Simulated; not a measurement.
# Ru2PrN2, r2SCAN: a self-consistent calculation at fixed positions

Program: an electronic-structure code (development build), plane waves with its own PAW datasets. The cell is a known structure type with other elements put in, at an estimated volume. It was generated, and needn't be a real material.

## Input

Lengths are in Å, energies in eV and positions fractional. Keys for the starting density, mixing and convergence are left out.

```yaml
crystal:
  lattice:
    - [0.0, 3.994509, 0.0]
    - [3.994509, 0.0, 0.0]
    - [1.997254, 1.997254, -4.695398]
  atoms:
    - { symbol: Ru, position: [0.75, 0.25, 0.5] }
    - { symbol: Ru, position: [0.25, 0.75, 0.5] }
    - { symbol: Pr, position: [0.0, 0.0, 0.0] }
    - { symbol: "N", position: [0.375, 0.375, 0.25] }
    - { symbol: "N", position: [0.625, 0.625, 0.75] }
kpoints:
  mp_grid: { grid: [5, 5, 4], shift: [0.5, 0.5, 0.5] }
magnetization:
  spin_polarized: false
scf:
  occupations: { method: cold, width: 0.0139 }
  lower_state_search: standard
hamiltonian:
  pseudopotentials: { kind: paw }
  xc: r2scan
basis:
  ecutwfc: 500
```

## Result

- Free energy: -19496.6246 eV per cell, -3899.3249 eV per atom (its zero depends on the PAW datasets)
- Energy extrapolated to zero smearing: -19496.6245 eV per cell
- Valence electrons: 55
- k-points at the start of the run: 30
- Spin: not polarised

Electrons near each atom are the smooth valence density's integral over a sphere (radii in Å: Ru 1.40, Pr 1.40, N 1.02). The spheres may overlap, only waves up to 11 Å⁻¹ are summed, and the values aren't ionic charges.

| Atom | Electrons |
|---|---|
| Ru 1 | 15.13 |
| Ru 2 | 15.13 |
| Pr 3 | 10.43 |
| N 4 | 4.54 |
| N 5 | 4.54 |

Long-wave Fourier components of the smooth valence density, as its integral over the cell times exp(-iG·r), in electrons:

| h k l | d, Å | Re | Im |
|---|---|---|---|
| 0 0 1 | 4.695 | -16.8 | 0.00 |
| 0 1 0 | 3.676 | 1.73 | 0.00 |
| 0 1 1 | 3.676 | 1.73 | 0.00 |
| 1 0 0 | 3.676 | 1.73 | 0.00 |
| 1 0 1 | 3.676 | 1.73 | 0.00 |
| 1 -1 0 | 2.825 | -6.82 | 0.00 |
| 1 1 1 | 2.825 | -6.82 | 0.00 |
| 0 1 2 | 2.464 | 7.71 | 0.00 |
| 0 1 -1 | 2.464 | 7.71 | 0.00 |
| 1 0 2 | 2.464 | 7.71 | 0.00 |
| 1 0 -1 | 2.464 | 7.71 | 0.00 |
| 1 -1 1 | 2.420 | 19.3 | 0.00 |
| 1 -1 -1 | 2.420 | 19.3 | 0.00 |
| 1 1 0 | 2.420 | 19.3 | 0.00 |

This state isn't known to be the ground state.
